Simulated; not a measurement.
# CrMo2, PBE0: a self-consistent calculation at fixed positions

Program: an electronic-structure code (development build), plane waves with its own PAW datasets. The cell is a known structure type with other elements put in, at an estimated volume. It was generated, and needn't be a real material.

## Input

Lengths are in Å, energies in eV and positions fractional. Keys for the starting density, mixing and convergence are left out.

```yaml
crystal:
  lattice:
    - [-1.99617, 1.99617, 2.523567]
    - [1.99617, -1.99617, 2.523567]
    - [1.99617, 1.99617, -2.523567]
  atoms:
    - { symbol: Cr, position: [0.0, 0.0, 0.0], spin: 3.0 }
    - { symbol: Mo, position: [0.75, 0.25, 0.5], spin: 2.0 }
    - { symbol: Mo, position: [0.25, 0.75, 0.5], spin: 2.0 }
kpoints:
  mp_grid: { grid: [6, 6, 6], shift: [0, 0, 0] }
magnetization:
  spin_polarized: true
scf:
  occupations: { method: gaussian, width: 0.0199 }
hamiltonian:
  pseudopotentials: { kind: paw }
  xc: pbe0
basis:
  ecutwfc: 420
```

## Result

- Free energy: -13286.9405 eV per cell, -4428.9802 eV per atom (its zero depends on the PAW datasets)
- Energy extrapolated to zero smearing: -13286.9405 eV per cell
- Valence electrons: 42
- k-points at the start of the run: 30
- Spin: collinear
- Total spin moment of the cell: about 0.4 μB

Electrons near each atom are the smooth valence density's integral over a sphere (radii in Å: Cr 1.40, Mo 1.40). The spheres may overlap, only waves up to 11 Å⁻¹ are summed, and the values aren't ionic charges. The spin moments are the program's own, from other spheres that don't overlap.

| Atom | Electrons | Spin moment, μB |
|---|---|---|
| Cr 1 | 15.09 | 0.13 |
| Mo 2 | 13.41 | 0.08 |
| Mo 3 | 13.41 | 0.08 |

Long-wave Fourier components of the smooth valence density, as its integral over the cell times exp(-iG·r), in electrons:

| h k l | d, Å | Re | Im |
|---|---|---|---|
| 0 1 0 | 3.131 | 9.73 | 0.00 |
| 0 1 -1 | 3.131 | 9.73 | 0.00 |
| 1 0 0 | 3.131 | 9.73 | 0.00 |
| 1 0 -1 | 3.131 | 9.73 | 0.00 |
| 0 0 1 | 2.823 | -5.39 | 0.00 |
| 1 -1 0 | 2.823 | -5.39 | 0.00 |
| 1 1 -1 | 2.524 | -4.26 | 0.00 |
| 1 -1 1 | 1.996 | 15.2 | 0.00 |
| 1 -1 -1 | 1.996 | 15.2 | 0.00 |
| 0 2 -1 | 1.881 | 13.8 | 0.00 |
| 1 1 0 | 1.881 | 13.8 | 0.00 |
| 1 1 -2 | 1.881 | 13.8 | 0.00 |
| 2 0 -1 | 1.881 | 13.8 | 0.00 |
| 0 1 1 | 1.683 | 5.15 | 0.00 |

This state isn't known to be the ground state.
